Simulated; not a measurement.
# PbTiO3, PBEsol: a self-consistent calculation at fixed positions

Program: an electronic-structure code (development build), plane waves with its own PAW datasets. The cell matches entry 2107524 of the Crystallography Open Database, at 0.962 times its volume per atom.

## Input

Lengths are in Å, energies in eV and positions fractional. Keys for the starting density, mixing and convergence are left out.

```yaml
crystal:
  lattice:
    - [3.87083669, 0.0, 0.0]
    - [0.0, 3.87083669, 0.0]
    - [0.0, 0.0, 4.04991138]
  atoms:
    - { symbol: Pb, position: [0.0, 0.0, 0.0] }
    - { symbol: Ti, position: [0.5, 0.5, 0.5325] }
    - { symbol: O, position: [0.5, 0.5, 0.096] }
    - { symbol: O, position: [0.5, 0.0, 0.596] }
    - { symbol: O, position: [0.0, 0.5, 0.596] }
kpoints:
  mp_grid: { grid: [5, 5, 5], shift: [0.5, 0.5, 0.5] }
magnetization:
  spin_polarized: false
scf:
  occupations: { method: fermi_dirac, width: 0.0359 }
  lower_state_search: "off"
hamiltonian:
  pseudopotentials: { kind: paw }
  xc: pbesol
basis:
  ecutwfc: 420
```

## Result

- Free energy: -15915.5609 eV per cell, -3183.1122 eV per atom (its zero depends on the PAW datasets)
- Energy extrapolated to zero smearing: -15915.5609 eV per cell
- Valence electrons: 44
- k-points at the start of the run: 18
- Spin: not polarised

Electrons near each atom are the smooth valence density's integral over a sphere (radii in Å: Pb 1.40, Ti 1.40, O 0.95). The spheres may overlap, only waves up to 11 Å⁻¹ are summed, and the values aren't ionic charges.

| Atom | Electrons |
|---|---|
| Pb 1 | 11.85 |
| Ti 2 | 12.24 |
| O 3 | 5.70 |
| O 4 | 5.70 |
| O 5 | 5.70 |

Long-wave Fourier components of the smooth valence density, as its integral over the cell times exp(-iG·r), in electrons:

| h k l | d, Å | Re | Im |
|---|---|---|---|
| 0 0 1 | 4.050 | -3.28 | 4.64 |
| 0 1 0 | 3.871 | -4.34 | 0.00 |
| 1 0 0 | 3.871 | -4.34 | 0.00 |
| 0 1 1 | 2.798 | 10.1 | 1.05 |
| 0 1 -1 | 2.798 | 10.1 | -1.05 |
| 1 0 1 | 2.798 | 10.1 | 1.05 |
| 1 0 -1 | 2.798 | 10.1 | -1.05 |
| 1 1 0 | 2.737 | 9.18 | 0.00 |
| 1 -1 0 | 2.737 | 9.18 | 0.00 |
| 1 1 1 | 2.268 | 8.56 | -4.94 |
| 1 1 -1 | 2.268 | 8.56 | 4.94 |
| 1 -1 1 | 2.268 | 8.56 | -4.94 |
| 1 -1 -1 | 2.268 | 8.56 | 4.94 |
| 0 0 2 | 2.025 | 12.1 | -10.6 |

This state isn't known to be the ground state.
